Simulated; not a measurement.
# CaSi6, PBE: a self-consistent calculation at fixed positions

Program: an electronic-structure code (development build), plane waves with its own PAW datasets. The cell is a known structure type with other elements put in, at an estimated volume, with no exact symmetry. It was generated, and needn't be a real material.

## Input

Lengths are in Å, energies in eV and positions fractional. Keys for the starting density, mixing and convergence are left out.

```yaml
crystal:
  lattice:
    - [4.97542299, 0.02057885, 0.03401144]
    - [0.02057885, 4.90816655, 0.04964171]
    - [0.03401144, 0.04964171, 4.93727969]
  atoms:
    - { symbol: Ca, position: [0.511662, 0.499219, 0.484163] }
    - { symbol: Si, position: [0.039066, 0.000424, 0.301159] }
    - { symbol: Si, position: [0.978545, 0.998759, 0.712079] }
    - { symbol: Si, position: [0.332074, 0.987251, 0.991119] }
    - { symbol: Si, position: [0.729612, 0.983167, 0.039575] }
    - { symbol: Si, position: [0.985246, 0.278928, 0.993886] }
    - { symbol: Si, position: [0.018758, 0.72215, 0.03125] }
kpoints:
  mp_grid: { grid: [4, 4, 4], shift: [0.5, 0.0, 0.0] }
magnetization:
  spin_polarized: false
scf:
  occupations: { method: fermi_dirac }
  lower_state_search: "off"
hamiltonian:
  pseudopotentials: { kind: paw }
  xc: pbe
basis:
  ecutwfc: 420
```

## Result

- Free energy: -5615.9571 eV per cell, -802.2796 eV per atom (its zero depends on the PAW datasets)
- Energy extrapolated to zero smearing: -5615.8895 eV per cell
- Valence electrons: 34
- k-points at the start of the run: 32
- Spin: not polarised

Electrons near each atom are the smooth valence density's integral over a sphere (radii in Å: Ca 1.40, Si 1.40). The spheres may overlap, only waves up to 11 Å⁻¹ are summed, and the values aren't ionic charges.

| Atom | Electrons |
|---|---|
| Ca 1 | 8.31 |
| Si 2 | 5.09 |
| Si 3 | 4.87 |
| Si 4 | 4.65 |
| Si 5 | 5.36 |
| Si 6 | 4.90 |
| Si 7 | 5.13 |

Long-wave Fourier components of the smooth valence density, as its integral over the cell times exp(-iG·r), in electrons:

| h k l | d, Å | Re | Im |
|---|---|---|---|
| 1 0 0 | 4.975 | 0.98 | 0.58 |
| 0 0 1 | 4.936 | 1.23 | -1.62 |
| 0 1 0 | 4.907 | 1.83 | 0.47 |
| 1 0 1 | 3.528 | 7.50 | 0.21 |
| 0 1 1 | 3.516 | 8.48 | 0.70 |
| 1 1 0 | 3.508 | 8.23 | -0.45 |
| 1 0 -1 | 3.480 | 7.67 | -0.65 |
| 1 -1 0 | 3.480 | 7.57 | -0.36 |
| 0 1 -1 | 3.446 | 7.52 | -0.06 |
| 1 1 1 | 2.892 | -6.33 | 0.00 |
| 1 -1 -1 | 2.850 | -6.31 | 1.15 |
| 1 -1 1 | 2.838 | -6.96 | 0.12 |
| 1 1 -1 | 2.828 | -6.36 | 0.95 |
| 2 0 0 | 2.487 | 6.30 | -0.47 |

This state isn't known to be the ground state.
